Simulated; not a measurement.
# Pt3Cr, a composed functional: a self-consistent calculation at fixed positions

Program: an electronic-structure code (development build), plane waves with its own PAW datasets. The cell matches entry 1524103 of the Crystallography Open Database, at 1.013 times its volume per atom.

## Input

Lengths are in Å, energies in eV and positions fractional. Keys for the starting density, mixing and convergence are left out.

```yaml
crystal:
  lattice:
    - [3.889863, 0.0, 0.0]
    - [0.0, 3.889863, 0.0]
    - [0.0, 0.0, 3.889863]
  atoms:
    - { symbol: Pt, position: [0.0, 0.5, 0.5] }
    - { symbol: Pt, position: [0.5, 0.0, 0.5] }
    - { symbol: Pt, position: [0.5, 0.5, 0.0] }
    - { symbol: Cr, position: [0.0, 0.0, 0.0], spin: 3.0 }
kpoints:
  mp_grid: { grid: [3, 3, 3], shift: [0, 0, 0] }
magnetization:
  spin_polarized: true
scf:
  occupations: { method: fermi_dirac, width: 0.0969 }
hamiltonian:
  pseudopotentials: { kind: paw }
  xc:
    exchange: pbe
    correlation: pbe
    exx: [{ coeff: 0.363, omega: 0.838 }, { coeff: 0.045 }]
basis:
  ecutwfc: 420
```

## Result

The hybrid ran on the mesh above. Its free energy and density were then corrected to a 5×5×5 mesh, by adding the change that a PBE run showed between the two meshes.

- Free energy: -40954.9738 eV per cell, -10238.7435 eV per atom (its zero depends on the PAW datasets)
- Valence electrons: 68
- k-points at the start of the run: 4
- Spin: collinear
- Total spin moment of the cell: about 3.4 μB

Electrons near each atom are the smooth valence density's integral over a sphere (radii in Å: Pt 1.40, Cr 1.40). The spheres may overlap, only waves up to 11 Å⁻¹ are summed, and the values aren't ionic charges. The spin moments are the program's own, from other spheres that don't overlap.

| Atom | Electrons | Spin moment, μB |
|---|---|---|
| Pt 1 | 17.18 | 0.08 |
| Pt 2 | 17.18 | 0.08 |
| Pt 3 | 17.18 | 0.08 |
| Cr 4 | 13.33 | 3.47 |

Long-wave Fourier components of the smooth valence density, as its integral over the cell times exp(-iG·r), in electrons:

| h k l | d, Å | Re | Im |
|---|---|---|---|
| 0 0 1 | 3.890 | -2.38 | 0.00 |
| 0 1 0 | 3.890 | -2.38 | 0.00 |
| 1 0 0 | 3.890 | -2.38 | 0.00 |
| 0 1 1 | 2.751 | -1.15 | 0.00 |
| 0 1 -1 | 2.751 | -1.15 | 0.00 |
| 1 0 1 | 2.751 | -1.15 | 0.00 |
| 1 0 -1 | 2.751 | -1.15 | 0.00 |
| 1 1 0 | 2.751 | -1.15 | 0.00 |
| 1 -1 0 | 2.751 | -1.15 | 0.00 |
| 1 1 1 | 2.246 | 30.4 | 0.00 |
| 1 1 -1 | 2.246 | 30.4 | 0.00 |
| 1 -1 1 | 2.246 | 30.4 | 0.00 |
| 1 -1 -1 | 2.246 | 30.4 | 0.00 |
| 0 0 2 | 1.945 | 24.6 | 0.00 |

This state isn't known to be the ground state.
